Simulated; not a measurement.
# Te4P6, PBE0: a self-consistent calculation at fixed positions

Program: an electronic-structure code (development build), plane waves with its own PAW datasets. The cell is a known structure type with other elements put in, at an estimated volume. It was generated, and needn't be a real material.

## Input

Lengths are in Å, energies in eV and positions fractional. Keys for the starting density, mixing and convergence are left out.

```yaml
crystal:
  lattice:
    - [-4.500441, 0.0, 4.205889]
    - [4.500441, 0.0, 4.205889]
    - [0.0, 6.828851, 4.205889]
  atoms:
    - { symbol: Te, position: [0.718, 0.282, 0.0] }
    - { symbol: Te, position: [0.282, 0.718, 0.0] }
    - { symbol: Te, position: [0.75, 0.25, 0.5] }
    - { symbol: Te, position: [0.25, 0.75, 0.5] }
    - { symbol: P, position: [0.1333, 0.1333, 0.147] }
    - { symbol: P, position: [0.2803, 0.2803, 0.853] }
    - { symbol: P, position: [0.8667, 0.8667, 0.853] }
    - { symbol: P, position: [0.7197, 0.7197, 0.147] }
    - { symbol: P, position: [0.8519, 0.8519, 0.2962] }
    - { symbol: P, position: [0.1481, 0.1481, 0.7038] }
kpoints:
  mp_grid: { grid: [2, 2, 2], shift: [0, 0, 0] }
magnetization:
  spin_polarized: false
scf:
  occupations: { method: fermi_dirac, width: 0.0887 }
hamiltonian:
  pseudopotentials: { kind: paw }
  xc: pbe0
total_charge: -1
basis:
  ecutwfc: 420
```

## Result

The hybrid ran on the mesh above. Its free energy and density were then corrected to a 3×3×3 mesh, by adding the change that a PBE run showed between the two meshes.

- Free energy: -32455.5645 eV per cell, -3245.5565 eV per atom (its zero depends on the PAW datasets)
- Valence electrons: 95
- k-points at the start of the run: 5
- Spin: not polarised

Electrons near each atom are the smooth valence density's integral over a sphere (radii in Å: Te 1.40, P 1.39). The spheres may overlap, only waves up to 11 Å⁻¹ are summed, and the values aren't ionic charges.

| Atom | Electrons |
|---|---|
| Te 1 | 13.91 |
| Te 2 | 13.91 |
| Te 3 | 13.91 |
| Te 4 | 13.91 |
| P 5 | 4.99 |
| P 6 | 4.99 |
| P 7 | 4.99 |
| P 8 | 4.99 |
| P 9 | 4.95 |
| P 10 | 4.95 |

Long-wave Fourier components of the smooth valence density, as its integral over the cell times exp(-iG·r), in electrons:

| h k l | d, Å | Re | Im |
|---|---|---|---|
| 0 0 1 | 6.829 | 7.32 | 0.00 |
| 0 1 0 | 5.604 | 2.55 | 0.00 |
| 0 1 1 | 5.604 | 2.55 | 0.00 |
| 1 0 0 | 5.604 | 2.55 | 0.00 |
| 1 0 1 | 5.604 | 2.55 | 0.00 |
| 1 -1 0 | 4.500 | -28.3 | 0.00 |
| 1 1 1 | 4.206 | -4.13 | 0.00 |
| 1 -1 1 | 3.758 | 6.53 | 0.00 |
| 1 -1 -1 | 3.758 | 6.53 | 0.00 |
| 0 1 2 | 3.658 | -8.36 | 0.00 |
| 0 1 -1 | 3.658 | -8.36 | 0.00 |
| 1 0 2 | 3.658 | -8.36 | 0.00 |
| 1 0 -1 | 3.658 | -8.36 | 0.00 |
| 1 1 0 | 3.581 | 36.5 | 0.00 |

This state isn't known to be the ground state.
